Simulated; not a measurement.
# LiN6B3Eu4, PBE: a self-consistent calculation at fixed positions

Program: an electronic-structure code (development build), plane waves with its own PAW datasets. The cell is strained, with displaced atoms. It was generated, and needn't be a real material.

## Input

Lengths are in Å, energies in eV and positions fractional. Keys for the starting density, mixing and convergence are left out.

```yaml
crystal:
  lattice:
    - [-3.642981, 3.617495, 3.562526]
    - [3.640863, -3.665858, 3.608771]
    - [3.558245, 3.581122, -3.61089]
  atoms:
    - { symbol: Li, position: [0.001871, 0.019147, 0.003731] }
    - { symbol: "N", position: [0.033252, 0.327004, 0.329506] }
    - { symbol: "N", position: [0.326288, 0.993351, 0.333641] }
    - { symbol: "N", position: [0.995976, 0.666533, 0.670385] }
    - { symbol: "N", position: [0.68697, 0.015122, 0.700284] }
    - { symbol: "N", position: [0.312162, 0.334046, 0.012474] }
    - { symbol: "N", position: [0.683628, 0.690547, 0.003295] }
    - { symbol: B, position: [0.023691, 0.508443, 0.502294] }
    - { symbol: B, position: [0.504029, 0.989051, 0.508671] }
    - { symbol: B, position: [0.501289, 0.491716, 0.00354] }
    - { symbol: Eu, position: [0.497334, 0.489868, 0.494218] }
    - { symbol: Eu, position: [0.507733, 0.994799, 0.978061] }
    - { symbol: Eu, position: [0.000337, 0.007472, 0.526308] }
    - { symbol: Eu, position: [0.001451, 0.48985, 0.990351] }
kpoints:
  mp_grid: { grid: [4, 4, 4], shift: [0.5, 0.0, 0.5] }
magnetization:
  spin_polarized: false
scf:
  occupations: { method: fermi_dirac }
  lower_state_search: "off"
hamiltonian:
  pseudopotentials: { kind: paw }
  xc: pbe
basis:
  ecutwfc: 420
```

## Result

- Free energy: -38030.0277 eV per cell, -2716.4305 eV per atom (its zero depends on the PAW datasets)
- Energy extrapolated to zero smearing: -38028.4575 eV per cell
- Valence electrons: 110
- k-points at the start of the run: 32
- Spin: not polarised

Electrons near each atom are the smooth valence density's integral over a sphere (radii in Å: Li 1.40, N 1.02, B 1.15, Eu 1.40). The spheres may overlap, only waves up to 11 Å⁻¹ are summed, and the values aren't ionic charges.

| Atom | Electrons |
|---|---|
| Li 1 | 3.05 |
| N 2 | 5.17 |
| N 3 | 5.14 |
| N 4 | 5.18 |
| N 5 | 5.29 |
| N 6 | 5.22 |
| N 7 | 5.05 |
| B 8 | 4.77 |
| B 9 | 4.98 |
| B 10 | 4.56 |
| Eu 11 | 14.87 |
| Eu 12 | 14.87 |
| Eu 13 | 14.85 |
| Eu 14 | 14.87 |

Long-wave Fourier components of the smooth valence density, as its integral over the cell times exp(-iG·r), in electrons:

| h k l | d, Å | Re | Im |
|---|---|---|---|
| 1 -1 0 | 5.150 | 1.52 | 3.86 |
| 0 1 -1 | 5.114 | 1.38 | -3.51 |
| 1 0 -1 | 5.082 | 3.02 | 0.19 |
| 0 1 0 | 5.078 | 0.99 | -2.06 |
| 1 0 0 | 5.046 | 1.80 | -0.72 |
| 0 0 1 | 5.030 | 1.33 | 4.38 |
| 1 -1 -1 | 3.599 | -26.4 | 4.92 |
| 1 -1 1 | 3.598 | -26.7 | 0.59 |
| 1 1 -1 | 3.585 | -27.1 | -0.45 |
| 1 -2 1 | 2.973 | -9.14 | -0.28 |
| 1 -2 0 | 2.966 | -11.0 | 2.42 |
| 0 2 -1 | 2.955 | -11.0 | -1.77 |
| 2 -1 -1 | 2.954 | -10.2 | -3.20 |
| 2 -1 0 | 2.947 | -7.74 | 1.01 |

This state isn't known to be the ground state.
